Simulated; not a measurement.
# Mo6Pt2, r2SCAN: a self-consistent calculation at fixed positions

Program: an electronic-structure code (development build), plane waves with its own PAW datasets. The cell matches entry 1522788 of the Crystallography Open Database, at 0.981 times its volume per atom.

## Input

Lengths are in Å, energies in eV and positions fractional. Keys for the starting density, mixing and convergence are left out.

```yaml
crystal:
  lattice:
    - [4.955304, 0.0, 0.0]
    - [0.0, 4.955304, 0.0]
    - [0.0, 0.0, 4.955304]
  atoms:
    - { symbol: Mo, position: [0.25, 0.0, 0.5] }
    - { symbol: Mo, position: [0.5, 0.75, 0.0] }
    - { symbol: Mo, position: [0.75, 0.0, 0.5] }
    - { symbol: Mo, position: [0.5, 0.25, 0.0] }
    - { symbol: Mo, position: [0.0, 0.5, 0.75] }
    - { symbol: Mo, position: [0.0, 0.5, 0.25] }
    - { symbol: Pt, position: [0.0, 0.0, 0.0] }
    - { symbol: Pt, position: [0.5, 0.5, 0.5] }
kpoints:
  mp_grid: { grid: [4, 4, 4], shift: [0.5, 0.5, 0.5] }
magnetization:
  spin_polarized: false
scf:
  occupations: { method: methfessel_paxton, width: 0.03 }
  lower_state_search: "off"
hamiltonian:
  pseudopotentials: { kind: paw }
  xc: r2scan
basis:
  ecutwfc: 500
```

## Result

- Free energy: -54880.3606 eV per cell, -6860.0451 eV per atom (its zero depends on the PAW datasets)
- Energy extrapolated to zero smearing: -54880.3610 eV per cell
- Valence electrons: 120
- k-points at the start of the run: 4
- Spin: not polarised

Electrons near each atom are the smooth valence density's integral over a sphere (radii in Å: Mo 1.40, Pt 1.40). The spheres may overlap, only waves up to 11 Å⁻¹ are summed, and the values aren't ionic charges.

| Atom | Electrons |
|---|---|
| Mo 1 | 12.90 |
| Mo 2 | 12.90 |
| Mo 3 | 12.90 |
| Mo 4 | 12.90 |
| Mo 5 | 12.90 |
| Mo 6 | 12.90 |
| Pt 7 | 17.38 |
| Pt 8 | 17.38 |

Long-wave Fourier components of the smooth valence density, as its integral over the cell times exp(-iG·r), in electrons:

| h k l | d, Å | Re | Im |
|---|---|---|---|
| 0 1 1 | 3.504 | 6.80 | 0.00 |
| 0 1 -1 | 3.504 | 6.80 | 0.00 |
| 1 0 1 | 3.504 | 6.80 | 0.00 |
| 1 0 -1 | 3.504 | 6.80 | 0.00 |
| 1 1 0 | 3.504 | 6.80 | 0.00 |
| 1 -1 0 | 3.504 | 6.80 | 0.00 |
| 0 0 2 | 2.478 | 29.9 | 0.00 |
| 0 2 0 | 2.478 | 29.9 | 0.00 |
| 2 0 0 | 2.478 | 29.9 | 0.00 |
| 0 1 2 | 2.216 | 20.5 | 0.00 |
| 0 1 -2 | 2.216 | 20.5 | 0.00 |
| 0 2 1 | 2.216 | -20.5 | 0.00 |
| 0 2 -1 | 2.216 | -20.5 | 0.00 |
| 1 0 2 | 2.216 | -20.5 | 0.00 |

This state isn't known to be the ground state.
